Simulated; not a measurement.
# Ba2LaNbO6, PBE: a self-consistent calculation at fixed positions

Program: an electronic-structure code (development build), plane waves with its own PAW datasets. The cell is disordered. It was generated, and needn't be a real material.

## Input

Lengths are in Å, energies in eV and positions fractional. Keys for the starting density, mixing and convergence are left out.

```yaml
crystal:
  lattice:
    - [4.756108, -0.225056, 0.527857]
    - [1.285583, 5.594188, 0.336007]
    - [-0.540915, 0.409819, 6.285404]
  atoms:
    - { symbol: Ba, position: [0.465576, 0.582503, 0.475247] }
    - { symbol: Ba, position: [0.430292, 0.368154, 0.995025] }
    - { symbol: La, position: [0.881475, 0.998808, 0.339075] }
    - { symbol: Nb, position: [0.694808, 0.852578, 0.864739] }
    - { symbol: O, position: [0.312549, 0.80387, 0.105046] }
    - { symbol: O, position: [0.940184, 0.567541, 0.668844] }
    - { symbol: O, position: [0.883429, 0.584667, 0.14106] }
    - { symbol: O, position: [0.99084, 0.37242, 0.476514] }
    - { symbol: O, position: [0.200498, 0.232895, 0.677886] }
    - { symbol: O, position: [0.089427, 0.969253, 0.709322] }
kpoints:
  mp_grid: { grid: [4, 3, 3], shift: [0.5, 0.5, 0.5] }
magnetization:
  spin_polarized: false
scf:
  occupations: { method: fermi_dirac }
  lower_state_search: "off"
hamiltonian:
  pseudopotentials: { kind: paw }
  xc: pbe
basis:
  ecutwfc: 420
```

## Result

- Free energy: -26098.5354 eV per cell, -2609.8535 eV per atom (its zero depends on the PAW datasets)
- Energy extrapolated to zero smearing: -26098.3997 eV per cell
- Valence electrons: 80
- k-points at the start of the run: 18
- Spin: not polarised

Electrons near each atom are the smooth valence density's integral over a sphere (radii in Å: Ba 1.40, La 1.40, Nb 1.40, O 0.95). The spheres may overlap, only waves up to 11 Å⁻¹ are summed, and the values aren't ionic charges.

| Atom | Electrons |
|---|---|
| Ba 1 | 7.52 |
| Ba 2 | 7.47 |
| La 3 | 8.23 |
| Nb 4 | 11.09 |
| O 5 | 5.53 |
| O 6 | 5.53 |
| O 7 | 5.50 |
| O 8 | 5.52 |
| O 9 | 5.47 |
| O 10 | 5.48 |

Long-wave Fourier components of the smooth valence density, as its integral over the cell times exp(-iG·r), in electrons:

| h k l | d, Å | Re | Im |
|---|---|---|---|
| 0 0 1 | 6.289 | -1.18 | 6.85 |
| 0 1 0 | 5.625 | -2.69 | 8.97 |
| 1 0 0 | 4.710 | 8.69 | 2.86 |
| 0 1 1 | 4.417 | 5.68 | 11.7 |
| 0 1 -1 | 3.999 | 2.57 | 4.47 |
| 1 1 0 | 3.985 | -6.87 | -1.92 |
| 1 0 1 | 3.775 | -9.55 | 4.13 |
| 1 0 -1 | 3.764 | -13.8 | 0.10 |
| 1 1 1 | 3.483 | -2.98 | -4.41 |
| 1 -1 0 | 3.326 | 9.43 | 3.85 |
| 1 1 -1 | 3.260 | -3.72 | 16.6 |
| 0 0 2 | 3.144 | 0.01 | -5.13 |
| 1 -1 -1 | 3.012 | -1.74 | -13.3 |
| 1 -1 1 | 2.873 | -0.28 | 3.91 |

This state isn't known to be the ground state.
